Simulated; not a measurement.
# Os, a composed functional: a self-consistent calculation at fixed positions

Program: an electronic-structure code (development build), plane waves with its own PAW datasets. The cell is a known structure type with other elements put in, then strained and with its atoms displaced. It was generated, and needn't be a real material.

## Input

Lengths are in Å, energies in eV and positions fractional. Keys for the starting density, mixing and convergence are left out.

```yaml
crystal:
  lattice:
    - [0.063897, 1.85924, 1.878723]
    - [1.87894, 0.041463, 1.901157]
    - [1.907736, 1.91047, 0.012667]
  atoms:
    - { symbol: Os, position: [0.996516, 0.005895, 0.031143] }
kpoints:
  mp_grid: { grid: [8, 8, 8], shift: [0.0, 0.5, 0.0] }
magnetization:
  spin_polarized: false
scf:
  occupations: { method: methfessel_paxton, width: 0.0104 }
  lower_state_search: "off"
hamiltonian:
  pseudopotentials: { kind: paw }
  xc: { exchange: { b88: 0.36, slater: 0.64 }, correlation: pbesol }
basis:
  ecutwfc: 420
```

## Result

- Free energy: -11186.5188 eV per cell, -11186.5188 eV per atom (its zero depends on the PAW datasets)
- Energy extrapolated to zero smearing: -11186.5188 eV per cell
- Valence electrons: 16
- k-points at the start of the run: 256
- Spin: not polarised

Electrons near each atom are the smooth valence density's integral over a sphere (radii in Å: Os 1.40). The spheres may overlap, only waves up to 11 Å⁻¹ are summed, and the values aren't ionic charges.

| Atom | Electrons |
|---|---|
| Os 1 | 15.49 |

Long-wave Fourier components of the smooth valence density, as its integral over the cell times exp(-iG·r), in electrons:

| h k l | d, Å | Re | Im |
|---|---|---|---|
| 1 1 1 | 2.204 | 5.87 | -1.26 |
| 0 0 1 | 2.185 | 5.80 | -1.15 |
| 0 1 0 | 2.139 | 5.71 | -0.21 |
| 1 0 0 | 2.105 | 5.54 | 0.12 |
| 1 1 0 | 1.883 | 4.49 | -0.07 |
| 1 0 1 | 1.862 | 4.32 | -0.76 |
| 0 1 1 | 1.859 | 4.26 | -1.01 |
| 1 1 2 | 1.350 | 1.68 | -0.72 |
| 1 2 1 | 1.336 | 1.70 | -0.43 |
| 0 1 -1 | 1.328 | 1.69 | 0.27 |
| 2 1 1 | 1.320 | 1.64 | -0.31 |
| 1 0 -1 | 1.311 | 1.59 | 0.35 |
| 1 -1 0 | 1.284 | 1.50 | 0.09 |
| 1 2 2 | 1.144 | 0.75 | -0.36 |

This state isn't known to be the ground state.
